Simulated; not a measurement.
# Si4Rh8, a composed functional: a self-consistent calculation at fixed positions

Program: an electronic-structure code (development build), plane waves with its own PAW datasets. The cell is a known structure type with other elements put in, at an estimated volume. It was generated, and needn't be a real material.

## Input

Lengths are in Å, energies in eV and positions fractional. Keys for the starting density, mixing and convergence are left out.

```yaml
crystal:
  lattice:
    - [7.519935, 0.0, 0.0]
    - [0.0, 5.404022, 0.0]
    - [0.0, 0.0, 3.973546]
  atoms:
    - { symbol: Si, position: [0.605, 0.713, 0.25] }
    - { symbol: Si, position: [0.395, 0.287, 0.75] }
    - { symbol: Si, position: [0.105, 0.787, 0.75] }
    - { symbol: Si, position: [0.895, 0.213, 0.25] }
    - { symbol: Rh, position: [0.207, 0.029, 0.25] }
    - { symbol: Rh, position: [0.793, 0.971, 0.75] }
    - { symbol: Rh, position: [0.707, 0.471, 0.75] }
    - { symbol: Rh, position: [0.293, 0.529, 0.25] }
    - { symbol: Rh, position: [0.571, 0.163, 0.25] }
    - { symbol: Rh, position: [0.429, 0.837, 0.75] }
    - { symbol: Rh, position: [0.071, 0.337, 0.75] }
    - { symbol: Rh, position: [0.929, 0.663, 0.25] }
kpoints:
  mp_grid: { grid: [3, 4, 5], shift: [0.0, 0.0, 0.5] }
magnetization:
  spin_polarized: false
scf:
  occupations: { method: fermi_dirac }
  lower_state_search: "off"
hamiltonian:
  pseudopotentials: { kind: paw }
  xc: { exchange: r2scan, correlation: pbesol }
basis:
  ecutwfc: 500
```

## Result

- Free energy: -53958.7843 eV per cell, -4496.5654 eV per atom (its zero depends on the PAW datasets)
- Energy extrapolated to zero smearing: -53958.6479 eV per cell
- Valence electrons: 152
- k-points at the start of the run: 18
- Spin: not polarised

Electrons near each atom are the smooth valence density's integral over a sphere (radii in Å: Si 1.40, Rh 1.40). The spheres may overlap, only waves up to 11 Å⁻¹ are summed, and the values aren't ionic charges.

| Atom | Electrons |
|---|---|
| Si 1 | 3.83 |
| Si 2 | 3.83 |
| Si 3 | 3.83 |
| Si 4 | 3.83 |
| Rh 5 | 16.46 |
| Rh 6 | 16.46 |
| Rh 7 | 16.46 |
| Rh 8 | 16.46 |
| Rh 9 | 16.57 |
| Rh 10 | 16.57 |
| Rh 11 | 16.57 |
| Rh 12 | 16.57 |

Long-wave Fourier components of the smooth valence density, as its integral over the cell times exp(-iG·r), in electrons:

| h k l | d, Å | Re | Im |
|---|---|---|---|
| 1 1 0 | 4.388 | -9.63 | 0.00 |
| 1 -1 0 | 4.388 | -9.63 | 0.00 |
| 2 0 0 | 3.760 | -9.74 | 0.00 |
| 1 0 1 | 3.513 | -21.9 | 0.00 |
| 1 0 -1 | 3.513 | 21.9 | 0.00 |
| 2 1 0 | 3.086 | -29.1 | 0.00 |
| 2 -1 0 | 3.086 | 29.1 | 0.00 |
| 1 1 1 | 2.946 | 27.4 | 0.00 |
| 1 1 -1 | 2.946 | -27.4 | 0.00 |
| 1 -1 1 | 2.946 | -27.4 | 0.00 |
| 1 -1 -1 | 2.946 | 27.4 | 0.00 |
| 0 2 0 | 2.702 | 15.9 | 0.00 |
| 1 2 0 | 2.543 | 2.17 | 0.00 |
| 1 -2 0 | 2.543 | -2.17 | 0.00 |

This state isn't known to be the ground state.
